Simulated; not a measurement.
# Fe2, PBE with spin-orbit coupling: a self-consistent calculation at fixed positions

Program: an electronic-structure code (development build), plane waves with its own PAW datasets. The cell is a known structure type with other elements put in, at an estimated volume. It was generated, and needn't be a real material.

## Input

Lengths are in Å, energies in eV and positions fractional. Keys for the starting density, mixing and convergence are left out.

```yaml
crystal:
  lattice:
    - [2.78591126, 0.0, 0.0]
    - [0.0, 2.78591126, 0.0]
    - [0.0, 0.0, 2.78591126]
  atoms:
    - { symbol: Fe, position: [0.0, 0.0, 0.0], spin: 2.95, spin_axis: [0.0, 0.0, 1.0] }
    - { symbol: Fe, position: [0.5, 0.5, 0.5], spin: 2.95, spin_axis: [0.86603, 0.0, -0.5] }
kpoints:
  mp_grid: { grid: [6, 6, 6], shift: [0.0, 0.0, 0.0] }
magnetization:
  noncollinear: true
  spin_orbit: true
scf:
  occupations: { method: fermi_dirac, width: 0.139 }
hamiltonian:
  pseudopotentials: { kind: paw_fr }
  xc: pbe
basis:
  ecutwfc: 420
```

## Result

The moments were held by a constraint that the input above leaves out: spin_locking {"lock_directions": true}.

- Free energy: -8960.8063 eV per cell, -4480.4031 eV per atom (its zero depends on the PAW datasets)
- Energy extrapolated to zero smearing: -8960.6848 eV per cell
- Valence electrons: 32
- k-points at the start of the run: 80
- Spin: spinor wavefunctions
- Total spin moment of the cell: about (1.4, 0.0, 0.8) μB

Electrons near each atom are the smooth valence density's integral over a sphere (radii in Å: Fe 1.40). The spheres may overlap, only waves up to 11 Å⁻¹ are summed, and the values aren't ionic charges. The spin moments are the program's own, under a smooth weight round each atom that overlaps its neighbours', so an atom can show some of a neighbour's spin and they needn't add up to the total.

| Atom | Electrons | Spin moment (x, y, z), μB |
|---|---|---|
| Fe 1 | 16.17 | 0.03, 0.00, 1.60 |
| Fe 2 | 16.17 | 1.40, 0.00, -0.77 |

Long-wave Fourier components of the smooth valence density, as its integral over the cell times exp(-iG·r), in electrons:

| h k l | d, Å | Re | Im |
|---|---|---|---|
| 0 1 1 | 1.970 | 16.4 | 0.00 |
| 0 1 -1 | 1.970 | 16.4 | 0.00 |
| 1 0 1 | 1.970 | 16.4 | 0.00 |
| 1 0 -1 | 1.970 | 16.4 | 0.00 |
| 1 1 0 | 1.970 | 16.4 | 0.00 |
| 1 -1 0 | 1.970 | 16.4 | 0.00 |
| 0 0 2 | 1.393 | 10.5 | 0.00 |
| 0 2 0 | 1.393 | 10.5 | 0.00 |
| 2 0 0 | 1.393 | 10.5 | 0.00 |
| 1 1 2 | 1.137 | 7.02 | 0.00 |
| 1 1 -2 | 1.137 | 7.02 | 0.00 |
| 1 2 1 | 1.137 | 7.02 | 0.00 |
| 1 2 -1 | 1.137 | 7.02 | 0.00 |
| 1 -2 1 | 1.137 | 7.02 | 0.00 |
